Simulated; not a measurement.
# Tm6As8, PBE: a self-consistent calculation at fixed positions

Program: an electronic-structure code (development build), plane waves with its own PAW datasets. The cell is a known structure type with other elements put in, then strained and with its atoms displaced. It was generated, and needn't be a real material.

## Input

Lengths are in Å, energies in eV and positions fractional. Keys for the starting density, mixing and convergence are left out.

```yaml
crystal:
  lattice:
    - [-6.974696, 0.199245, 2.874478]
    - [-0.049666, -0.005864, 5.627345]
    - [-0.270683, 8.387983, 2.804942]
  atoms:
    - { symbol: Tm, position: [0.538897, 0.148844, 0.160008] }
    - { symbol: Tm, position: [0.532362, 0.832486, 0.815812] }
    - { symbol: Tm, position: [0.001191, 0.929722, 0.679205] }
    - { symbol: Tm, position: [0.997396, 0.585941, 0.350329] }
    - { symbol: As, position: [0.827972, 0.860318, 0.001595] }
    - { symbol: As, position: [0.171035, 0.69322, 0.000207] }
    - { symbol: As, position: [0.667116, 0.946211, 0.502615] }
    - { symbol: As, position: [0.339266, 0.027432, 0.501974] }
    - { symbol: As, position: [0.292431, 0.43846, 0.863489] }
    - { symbol: As, position: [0.674706, 0.616728, 0.140039] }
    - { symbol: As, position: [0.166338, 0.000935, 0.349192] }
    - { symbol: As, position: [0.805655, 0.579493, 0.629044] }
    - { symbol: Tm, position: [0.012099, 0.261887, 0.004707] }
    - { symbol: Tm, position: [0.480195, 0.496082, 0.485339] }
kpoints:
  mp_grid: { grid: [3, 4, 2], shift: [0.0, 0.0, 0.0] }
magnetization:
  spin_polarized: false
scf:
  occupations: { method: fermi_dirac }
  lower_state_search: "off"
hamiltonian:
  pseudopotentials: { kind: paw }
  xc: pbe
basis:
  ecutwfc: 420
```

## Result

- Free energy: -116323.2343 eV per cell, -8308.8025 eV per atom (its zero depends on the PAW datasets)
- Energy extrapolated to zero smearing: -116322.1799 eV per cell
- Valence electrons: 258
- k-points at the start of the run: 14
- Spin: not polarised

Electrons near each atom are the smooth valence density's integral over a sphere (radii in Å: Tm 1.40, As 1.40). The spheres may overlap, only waves up to 11 Å⁻¹ are summed, and the values aren't ionic charges.

| Atom | Electrons |
|---|---|
| Tm 1 | 20.94 |
| Tm 2 | 20.97 |
| Tm 3 | 20.92 |
| Tm 4 | 20.93 |
| As 5 | 14.71 |
| As 6 | 14.72 |
| As 7 | 14.93 |
| As 8 | 14.67 |
| As 9 | 14.68 |
| As 10 | 14.52 |
| As 11 | 14.46 |
| As 12 | 14.87 |
| Tm 13 | 20.95 |
| Tm 14 | 20.90 |

Long-wave Fourier components of the smooth valence density, as its integral over the cell times exp(-iG·r), in electrons:

| h k l | d, Å | Re | Im |
|---|---|---|---|
| 0 0 1 | 8.380 | -1.42 | -0.23 |
| 1 0 0 | 6.940 | 1.76 | 5.64 |
| 1 0 1 | 5.505 | 14.8 | 3.35 |
| 1 0 -1 | 5.198 | 12.6 | 0.91 |
| 1 1 1 | 5.035 | -0.55 | 19.0 |
| 0 1 0 | 4.986 | 9.71 | 33.3 |
| 1 1 0 | 4.980 | -25.9 | 5.98 |
| 0 1 1 | 4.918 | -27.0 | -1.85 |
| 0 0 2 | 4.190 | 38.5 | 0.89 |
| 1 1 2 | 3.862 | 6.39 | -8.07 |
| 0 1 -1 | 3.847 | 17.7 | -20.9 |
| 1 1 -1 | 3.788 | -13.3 | -3.77 |
| 0 1 2 | 3.754 | -19.2 | -24.8 |
| 1 0 2 | 3.683 | 43.5 | 0.35 |

This state isn't known to be the ground state.
